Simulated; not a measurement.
# Sb2, r2SCAN: a self-consistent calculation at fixed positions

Program: an electronic-structure code (development build), plane waves with its own PAW datasets. The cell is a known structure type with other elements put in, then strained and with its atoms displaced. It was generated, and needn't be a real material.

## Input

Lengths are in Å, energies in eV and positions fractional. Keys for the starting density, mixing and convergence are left out.

```yaml
crystal:
  lattice:
    - [2.072505, 3.807205, -0.100391]
    - [-2.096185, 3.820877, 0.114061]
    - [-2.274326, 1.285026, 3.879514]
  atoms:
    - { symbol: Sb, position: [0.23264, 0.533241, 0.690269] }
    - { symbol: Sb, position: [0.759353, 0.46853, 0.298963] }
kpoints:
  mp_grid: { grid: [5, 6, 5], shift: [0.0, 0.5, 0.0] }
magnetization:
  spin_polarized: false
scf:
  occupations: { method: fermi_dirac }
  lower_state_search: "off"
hamiltonian:
  pseudopotentials: { kind: paw }
  xc: r2scan
basis:
  ecutwfc: 500
```

## Result

- Free energy: -12998.1040 eV per cell, -6499.0520 eV per atom (its zero depends on the PAW datasets)
- Energy extrapolated to zero smearing: -12998.0948 eV per cell
- Valence electrons: 30
- k-points at the start of the run: 75
- Spin: not polarised

Electrons near each atom are the smooth valence density's integral over a sphere (radii in Å: Sb 1.40). The spheres may overlap, only waves up to 11 Å⁻¹ are summed, and the values aren't ionic charges.

| Atom | Electrons |
|---|---|
| Sb 1 | 13.08 |
| Sb 2 | 13.08 |

Long-wave Fourier components of the smooth valence density, as its integral over the cell times exp(-iG·r), in electrons:

| h k l | d, Å | Re | Im |
|---|---|---|---|
| 0 0 1 | 3.756 | -6.93 | -0.23 |
| 1 1 0 | 3.609 | 2.42 | 0.05 |
| 0 1 1 | 3.574 | 2.78 | 0.08 |
| 1 0 0 | 3.378 | 1.61 | 0.04 |
| 1 0 -1 | 3.184 | -18.0 | 0.16 |
| 1 1 1 | 3.163 | -18.0 | -0.96 |
| 0 1 0 | 2.948 | -17.1 | 0.10 |
| 0 1 2 | 2.335 | 12.4 | 0.77 |
| 1 1 -1 | 2.262 | 12.0 | -0.17 |
| 1 2 1 | 2.174 | 12.8 | 0.61 |
| 2 1 0 | 2.163 | 12.8 | 0.57 |
| 1 0 1 | 2.139 | 11.5 | 0.68 |
| 1 -1 -1 | 2.076 | 12.2 | -0.04 |
| 1 0 -2 | 1.994 | 6.54 | -0.28 |

This state isn't known to be the ground state.
